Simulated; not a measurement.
# SnF2N2H4, r2SCAN: a self-consistent calculation at fixed positions

Program: an electronic-structure code (development build), plane waves with its own PAW datasets. The cell is strained, with displaced atoms. It was generated, and needn't be a real material.

## Input

Lengths are in Å, energies in eV and positions fractional. Keys for the starting density, mixing and convergence are left out.

```yaml
crystal:
  lattice:
    - [0.089237, 3.252545, 0.009921]
    - [5.128872, -1.479412, -0.103634]
    - [1.410529, 0.022681, -4.876818]
  atoms:
    - { symbol: Sn, position: [0.008536, 0.007572, 0.023427] }
    - { symbol: F, position: [0.885488, 0.762474, 0.762274] }
    - { symbol: F, position: [0.090656, 0.250185, 0.237198] }
    - { symbol: "N", position: [0.59725, 0.201052, 0.784951] }
    - { symbol: "N", position: [0.402543, 0.785281, 0.236896] }
    - { symbol: H, position: [0.620406, 0.208354, 0.566292] }
    - { symbol: H, position: [0.392352, 0.785966, 0.444749] }
    - { symbol: H, position: [0.68313, 0.402683, 0.773586] }
    - { symbol: H, position: [0.319519, 0.615349, 0.233115] }
kpoints:
  mp_grid: { grid: [6, 4, 4], shift: [0.5, 0.5, 0.0] }
magnetization:
  spin_polarized: false
scf:
  occupations: { method: fermi_dirac }
  lower_state_search: "off"
hamiltonian:
  pseudopotentials: { kind: paw }
  xc: r2scan
basis:
  ecutwfc: 500
```

## Result

- Free energy: -8494.3584 eV per cell, -943.8176 eV per atom (its zero depends on the PAW datasets)
- Energy extrapolated to zero smearing: -8494.3584 eV per cell
- Valence electrons: 42
- k-points at the start of the run: 48
- Spin: not polarised

Electrons near each atom are the smooth valence density's integral over a sphere (radii in Å: Sn 1.40, F 0.96, N 1.02, H 0.66). The spheres may overlap, only waves up to 11 Å⁻¹ are summed, and the values aren't ionic charges.

| Atom | Electrons |
|---|---|
| Sn 1 | 12.89 |
| F 2 | 6.74 |
| F 3 | 6.80 |
| N 4 | 5.36 |
| N 5 | 5.54 |
| H 6 | 0.80 |
| H 7 | 0.88 |
| H 8 | 0.94 |
| H 9 | 1.25 |

Long-wave Fourier components of the smooth valence density, as its integral over the cell times exp(-iG·r), in electrons:

| h k l | d, Å | Re | Im |
|---|---|---|---|
| 0 1 0 | 4.937 | 12.9 | -0.30 |
| 0 0 1 | 4.849 | 11.8 | -1.56 |
| 0 1 1 | 4.123 | 6.67 | -1.71 |
| 1 0 0 | 3.138 | 10.1 | 0.25 |
| 0 1 -1 | 3.039 | 11.2 | -0.39 |
| 1 -1 0 | 3.036 | 8.51 | 1.04 |
| 1 0 1 | 2.745 | -3.34 | -1.57 |
| 1 -1 -1 | 2.695 | -5.49 | -0.04 |
| 1 0 -1 | 2.536 | 17.8 | 1.30 |
| 0 2 1 | 2.522 | 7.56 | -1.36 |
| 0 1 2 | 2.487 | 5.16 | -2.38 |
| 0 2 0 | 2.468 | -8.58 | -0.35 |
| 1 -1 1 | 2.467 | 19.3 | -0.47 |
| 0 0 2 | 2.425 | -8.82 | -1.24 |

This state isn't known to be the ground state.
